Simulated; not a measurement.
# Cu4Lu2, a composed functional: a self-consistent calculation at fixed positions

Program: an electronic-structure code (development build), plane waves with its own PAW datasets. The cell is a known structure type with other elements put in, at an estimated volume. It was generated, and needn't be a real material.

## Input

Lengths are in Å, energies in eV and positions fractional. Keys for the starting density, mixing and convergence are left out.

```yaml
crystal:
  lattice:
    - [0.0, 3.647683, 3.647683]
    - [3.647683, 0.0, 3.647683]
    - [3.647683, 3.647683, 0.0]
  atoms:
    - { symbol: Cu, position: [0.625, 0.625, 0.625] }
    - { symbol: Cu, position: [0.125, 0.625, 0.625] }
    - { symbol: Cu, position: [0.625, 0.625, 0.125] }
    - { symbol: Cu, position: [0.625, 0.125, 0.625] }
    - { symbol: Lu, position: [0.0, 0.0, 0.0] }
    - { symbol: Lu, position: [0.25, 0.25, 0.25] }
kpoints:
  mp_grid: { grid: [3, 3, 3], shift: [0, 0, 0] }
magnetization:
  spin_polarized: false
scf:
  occupations: { method: fermi_dirac }
hamiltonian:
  pseudopotentials: { kind: paw }
  xc: { preset: r2scan0, exx: 0.342 }
basis:
  ecutwfc: 500
```

## Result

The hybrid ran on the mesh above. Its free energy and density were then corrected to a 4×4×4 mesh, by adding the change that an r2SCAN run showed between the two meshes.

- Free energy: -55988.1579 eV per cell, -9331.3597 eV per atom (its zero depends on the PAW datasets)
- Valence electrons: 126
- k-points at the start of the run: 4
- Spin: not polarised

Electrons near each atom are the smooth valence density's integral over a sphere (radii in Å: Cu 1.40, Lu 1.40). The spheres may overlap, only waves up to 11 Å⁻¹ are summed, and the values aren't ionic charges.

| Atom | Electrons |
|---|---|
| Cu 1 | 18.77 |
| Cu 2 | 18.77 |
| Cu 3 | 18.77 |
| Cu 4 | 18.77 |
| Lu 5 | 22.91 |
| Lu 6 | 22.91 |

Long-wave Fourier components of the smooth valence density, as the integral over the cell of the density times exp(-iG·r), in electrons:

| h k l | d, Å | Re | Im |
|---|---|---|---|
| 0 0 1 | 4.212 | -3.28 | 3.28 |
| 0 1 0 | 4.212 | -3.28 | 3.28 |
| 1 0 0 | 4.212 | -3.28 | 3.28 |
| 1 1 1 | 4.212 | -3.28 | -3.28 |
| 0 1 -1 | 2.579 | 31.1 | 0.00 |
| 1 0 -1 | 2.579 | 31.1 | 0.00 |
| 1 1 2 | 2.579 | 31.1 | 0.00 |
| 1 2 1 | 2.579 | 31.1 | 0.00 |
| 1 -1 0 | 2.579 | 31.1 | 0.00 |
| 2 1 1 | 2.579 | 31.1 | 0.00 |
| 0 1 2 | 2.200 | 31.2 | 31.2 |
| 0 2 1 | 2.200 | 31.2 | 31.2 |
| 1 0 2 | 2.200 | 31.2 | 31.2 |
| 1 1 -1 | 2.200 | 31.2 | -31.2 |

This state isn't known to be the ground state.
